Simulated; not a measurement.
# LaGe3, PBE: a self-consistent calculation at fixed positions

Program: an electronic-structure code (development build), plane waves with its own PAW datasets. The cell is a known structure type with other elements put in, then strained and with its atoms displaced. It was generated, and needn't be a real material.

## Input

Lengths are in Å, energies in eV and positions fractional. Keys for the starting density, mixing and convergence are left out.

```yaml
crystal:
  lattice:
    - [4.335681, 0.057638, -0.086464]
    - [0.057638, 4.119741, -0.090208]
    - [-0.086464, -0.090208, 4.221118]
  atoms:
    - { symbol: La, position: [0.001133, 0.001642, 0.003979] }
    - { symbol: Ge, position: [0.010516, 0.53835, 0.486829] }
    - { symbol: Ge, position: [0.533881, 0.001474, 0.518977] }
    - { symbol: Ge, position: [0.506278, 0.476456, 0.995328] }
kpoints:
  mp_grid: { grid: [4, 5, 4], shift: [0.0, 0.5, 0.0] }
magnetization:
  spin_polarized: false
scf:
  occupations: { method: fermi_dirac }
  lower_state_search: "off"
hamiltonian:
  pseudopotentials: { kind: paw }
  xc: pbe
basis:
  ecutwfc: 420
```

## Result

- Free energy: -19135.9288 eV per cell, -4783.9822 eV per atom (its zero depends on the PAW datasets)
- Energy extrapolated to zero smearing: -19135.8919 eV per cell
- Valence electrons: 53
- k-points at the start of the run: 42
- Spin: not polarised

Electrons near each atom are the smooth valence density's integral over a sphere (radii in Å: La 1.40, Ge 1.40). The spheres may overlap, only waves up to 11 Å⁻¹ are summed, and the values aren't ionic charges.

| Atom | Electrons |
|---|---|
| La 1 | 8.53 |
| Ge 2 | 13.01 |
| Ge 3 | 13.00 |
| Ge 4 | 12.99 |

Long-wave Fourier components of the smooth valence density, as its integral over the cell times exp(-iG·r), in electrons:

| h k l | d, Å | Re | Im |
|---|---|---|---|
| 1 0 0 | 4.332 | -4.59 | 2.07 |
| 0 0 1 | 4.216 | -4.78 | 0.58 |
| 0 1 0 | 4.116 | -4.52 | 0.86 |
| 1 0 -1 | 3.083 | -5.50 | 1.30 |
| 1 1 0 | 3.023 | -5.02 | 6.07 |
| 0 1 -1 | 3.010 | -6.05 | -5.23 |
| 1 0 1 | 2.963 | -6.24 | -3.31 |
| 1 -1 0 | 2.946 | -5.55 | -1.50 |
| 0 1 1 | 2.884 | -5.66 | -2.07 |
| 1 1 -1 | 2.528 | 28.1 | -3.48 |
| 1 -1 1 | 2.419 | 26.9 | -1.90 |
| 1 -1 -1 | 2.411 | 27.4 | -1.67 |
| 1 1 1 | 2.391 | 26.7 | -3.60 |
| 2 0 0 | 2.166 | 24.3 | -4.86 |

This state isn't known to be the ground state.
